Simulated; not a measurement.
# Na2Sc2Se4S, r2SCAN: a self-consistent calculation at fixed positions

Program: an electronic-structure code (development build), plane waves with its own PAW datasets. The cell is a crystal's, with a point defect. It was generated, and needn't be a real material.

## Input

Lengths are in Å, energies in eV and positions fractional. Keys for the starting density, mixing and convergence are left out.

```yaml
crystal:
  lattice:
    - [6.052991, 3.481739, 0.009005]
    - [-2.023714, 3.492219, -0.006436]
    - [0.016623, -2.331634, 7.089496]
  atoms:
    - { symbol: Na, position: [0.982344, 0.009892, 0.997687] }
    - { symbol: Na, position: [0.5027, 0.514784, 0.988258] }
    - { symbol: Sc, position: [0.249687, 0.665329, 0.513274] }
    - { symbol: Sc, position: [0.748202, 0.231668, 0.489423] }
    - { symbol: Se, position: [0.116763, 0.357566, 0.718513] }
    - { symbol: Se, position: [0.626843, 0.835107, 0.695119] }
    - { symbol: Se, position: [0.416672, 0.196602, 0.280888] }
    - { symbol: Se, position: [0.862511, 0.590241, 0.261791] }
    - { symbol: S, position: [0.758535, 0.583177, 0.83017] }
kpoints:
  mp_grid: { grid: [3, 5, 3], shift: [0.5, 0.0, 0.0] }
magnetization:
  spin_polarized: false
scf:
  occupations: { method: fermi_dirac }
  lower_state_search: "off"
hamiltonian:
  pseudopotentials: { kind: paw }
  xc: r2scan
total_charge: -1
basis:
  ecutwfc: 500
```

## Result

- Free energy: -30076.0330 eV per cell, -3341.7814 eV per atom (its zero depends on the PAW datasets)
- Energy extrapolated to zero smearing: -30075.9688 eV per cell
- Valence electrons: 111
- k-points at the start of the run: 23
- Spin: not polarised

Electrons near each atom are the smooth valence density's integral over a sphere (radii in Å: Na 1.40, Sc 1.40, Se 1.40, S 1.32). The spheres may overlap, only waves up to 11 Å⁻¹ are summed, and the values aren't ionic charges.

| Atom | Electrons |
|---|---|
| Na 1 | 8.48 |
| Na 2 | 8.45 |
| Sc 3 | 9.54 |
| Sc 4 | 9.68 |
| Se 5 | 15.22 |
| Se 6 | 16.03 |
| Se 7 | 15.20 |
| Se 8 | 15.17 |
| S 9 | 6.44 |

Long-wave Fourier components of the smooth valence density, as its integral over the cell times exp(-iG·r), in electrons:

| h k l | d, Å | Re | Im |
|---|---|---|---|
| 0 0 1 | 7.088 | -12.1 | 4.46 |
| 1 0 0 | 6.893 | -2.37 | 10.7 |
| 1 0 -1 | 5.390 | 2.27 | -1.38 |
| 1 0 1 | 4.589 | 3.97 | 5.56 |
| 0 1 -1 | 3.885 | 8.94 | 1.11 |
| 0 1 0 | 3.879 | -14.3 | -3.16 |
| 0 0 2 | 3.544 | -17.3 | -2.12 |
| 1 -1 0 | 3.451 | 6.73 | 2.85 |
| 2 0 0 | 3.447 | 1.59 | -0.09 |
| 1 1 -1 | 3.444 | -1.96 | -3.11 |
| 1 0 -2 | 3.379 | 1.64 | -1.67 |
| 1 -1 1 | 3.328 | -17.1 | -2.17 |
| 2 0 -1 | 3.315 | -18.8 | 10.3 |
| 1 1 0 | 3.314 | -18.1 | 0.94 |

This state isn't known to be the ground state.
